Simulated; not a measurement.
# F6NaMnCs2, PBE +U: a self-consistent calculation at fixed positions

Program: an electronic-structure code (development build), plane waves with its own PAW datasets. The cell matches entry 1535062 of the Crystallography Open Database, at 1.038 times its volume per atom.

## Input

Lengths are in Å, energies in eV and positions fractional. Keys for the starting density, mixing and convergence are left out.

```yaml
crystal:
  lattice:
    - [0.0, 4.43645096, 4.43645096]
    - [4.43645096, 0.0, 4.43645096]
    - [4.43645096, 4.43645096, 0.0]
  atoms:
    - { symbol: F, position: [0.785, 0.215, 0.215], spin: 0.0 }
    - { symbol: F, position: [0.215, 0.785, 0.215], spin: 0.0 }
    - { symbol: F, position: [0.215, 0.785, 0.785], spin: 0.0 }
    - { symbol: F, position: [0.785, 0.215, 0.785], spin: 0.0 }
    - { symbol: F, position: [0.215, 0.215, 0.785], spin: 0.0 }
    - { symbol: F, position: [0.785, 0.785, 0.215], spin: 0.0 }
    - { symbol: Na, position: [0.5, 0.5, 0.5], spin: 0.0 }
    - { symbol: Mn, position: [0.0, 0.0, 0.0], spin: 4.5 }
    - { symbol: Cs, position: [0.25, 0.25, 0.25], spin: 0.0 }
    - { symbol: Cs, position: [0.75, 0.75, 0.75], spin: 0.0 }
kpoints:
  mp_grid: { grid: [4, 4, 4], shift: [0.0, 0.0, 0.0] }
magnetization:
  spin_polarized: true
scf:
  occupations: { method: fermi_dirac, width: 0.094 }
hamiltonian:
  pseudopotentials: { kind: paw }
  xc: pbe
  hubbard: { projectors: atomic, sites: [{ species: Mn, l: d, u_eff: 4.06 }] }
basis:
  ecutwfc: 420
```

## Result

- Free energy: -21584.7834 eV per cell, -2158.4783 eV per atom (its zero depends on the PAW datasets)
- Energy extrapolated to zero smearing: -21584.7695 eV per cell
- Valence electrons: 84
- k-points at the start of the run: 36 (the crystal's symmetry wasn't imposed)
- Spin: collinear
- Total spin moment of the cell: about 4.0 μB

Electrons near each atom are the smooth valence density's integral over a sphere (radii in Å: F 0.96, Na 1.40, Mn 1.40, Cs 1.40). The spheres may overlap, only waves up to 11 Å⁻¹ are summed, and the values aren't ionic charges. The spin moments are the program's own, from other spheres that don't overlap.

| Atom | Electrons | Spin moment, μB |
|---|---|---|
| F 1 | 6.73 | 0.04 |
| F 2 | 6.73 | 0.04 |
| F 3 | 6.73 | 0.04 |
| F 4 | 6.73 | 0.04 |
| F 5 | 6.71 | -0.03 |
| F 6 | 6.71 | -0.03 |
| Na 7 | 8.18 | 0.00 |
| Mn 8 | 15.34 | 3.34 |
| Cs 9 | 6.70 | 0.00 |
| Cs 10 | 6.70 | 0.00 |

Eigenvalues of the Hubbard occupation matrices (spin up; spin down):

- Mn 8 3d: 0.51 0.98 1.00 1.00 1.00; 0.11 0.11 0.11 0.27 0.30

Long-wave Fourier components of the smooth valence density, as its integral over the cell times exp(-iG·r), in electrons:

| h k l | d, Å | Re | Im |
|---|---|---|---|
| 0 0 1 | 5.123 | 13.5 | 0.00 |
| 0 1 0 | 5.123 | 13.5 | 0.00 |
| 1 0 0 | 5.123 | 13.5 | 0.00 |
| 1 1 1 | 5.123 | 13.5 | 0.00 |
| 0 1 1 | 4.436 | 23.0 | 0.00 |
| 1 0 1 | 4.436 | 23.0 | 0.00 |
| 1 1 0 | 4.436 | 23.2 | 0.00 |
| 0 1 -1 | 3.137 | 14.6 | 0.00 |
| 1 0 -1 | 3.137 | 14.6 | 0.00 |
| 1 1 2 | 3.137 | 14.4 | 0.00 |
| 1 2 1 | 3.137 | 14.6 | 0.00 |
| 1 -1 0 | 3.137 | 14.4 | 0.00 |
| 2 1 1 | 3.137 | 14.6 | 0.00 |
| 1 1 -1 | 2.675 | 1.34 | 0.00 |

This state isn't known to be the ground state.
